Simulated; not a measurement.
# Te2, PBE: a self-consistent calculation at fixed positions

Program: an electronic-structure code (development build), plane waves with its own PAW datasets. The cell is a crystal's, with a point defect. It was generated, and needn't be a real material.

## Input

Lengths are in Å, energies in eV and positions fractional. Keys for the starting density, mixing and convergence are left out.

```yaml
crystal:
  lattice:
    - [3.478808, 2.198144, 0.041751]
    - [3.421686, -2.105049, -0.107589]
    - [0.04962, -0.171478, -5.257109]
  atoms:
    - { symbol: Te, position: [0.748864, 0.759171, 0.624972] }
    - { symbol: Te, position: [0.292113, 0.42195, 0.210425] }
kpoints:
  mp_grid: { grid: [5, 5, 4], shift: [0.5, 0.5, 0.5] }
magnetization:
  spin_polarized: false
scf:
  occupations: { method: fermi_dirac }
  lower_state_search: "off"
hamiltonian:
  pseudopotentials: { kind: paw }
  xc: pbe
basis:
  ecutwfc: 420
```

## Result

- Free energy: -13959.0905 eV per cell, -6979.5453 eV per atom (its zero depends on the PAW datasets)
- Energy extrapolated to zero smearing: -13959.0536 eV per cell
- Valence electrons: 32
- k-points at the start of the run: 50
- Spin: not polarised

Electrons near each atom are the smooth valence density's integral over a sphere (radii in Å: Te 1.40). The spheres may overlap, only waves up to 11 Å⁻¹ are summed, and the values aren't ionic charges.

| Atom | Electrons |
|---|---|
| Te 1 | 13.84 |
| Te 2 | 13.84 |

Long-wave Fourier components of the smooth valence density, as its integral over the cell times exp(-iG·r), in electrons:

| h k l | d, Å | Re | Im |
|---|---|---|---|
| 0 0 1 | 5.247 | -6.02 | -3.43 |
| 1 0 0 | 3.692 | -2.91 | 0.38 |
| 0 1 0 | 3.601 | -8.85 | 5.66 |
| 1 1 0 | 3.449 | -12.6 | 10.6 |
| 1 0 -1 | 3.089 | 15.2 | -11.5 |
| 0 1 1 | 3.067 | -13.5 | 0.70 |
| 1 0 1 | 2.954 | -15.6 | -6.39 |
| 1 1 1 | 2.909 | 14.1 | -2.57 |
| 0 1 -1 | 2.880 | 8.13 | -15.4 |
| 1 1 -1 | 2.856 | -2.27 | 6.11 |
| 0 0 2 | 2.624 | -7.23 | -12.2 |
| 0 1 2 | 2.192 | 10.4 | 5.25 |
| 1 0 -2 | 2.188 | -2.06 | 4.77 |
| 1 -1 0 | 2.147 | 11.1 | 5.22 |

This state isn't known to be the ground state.
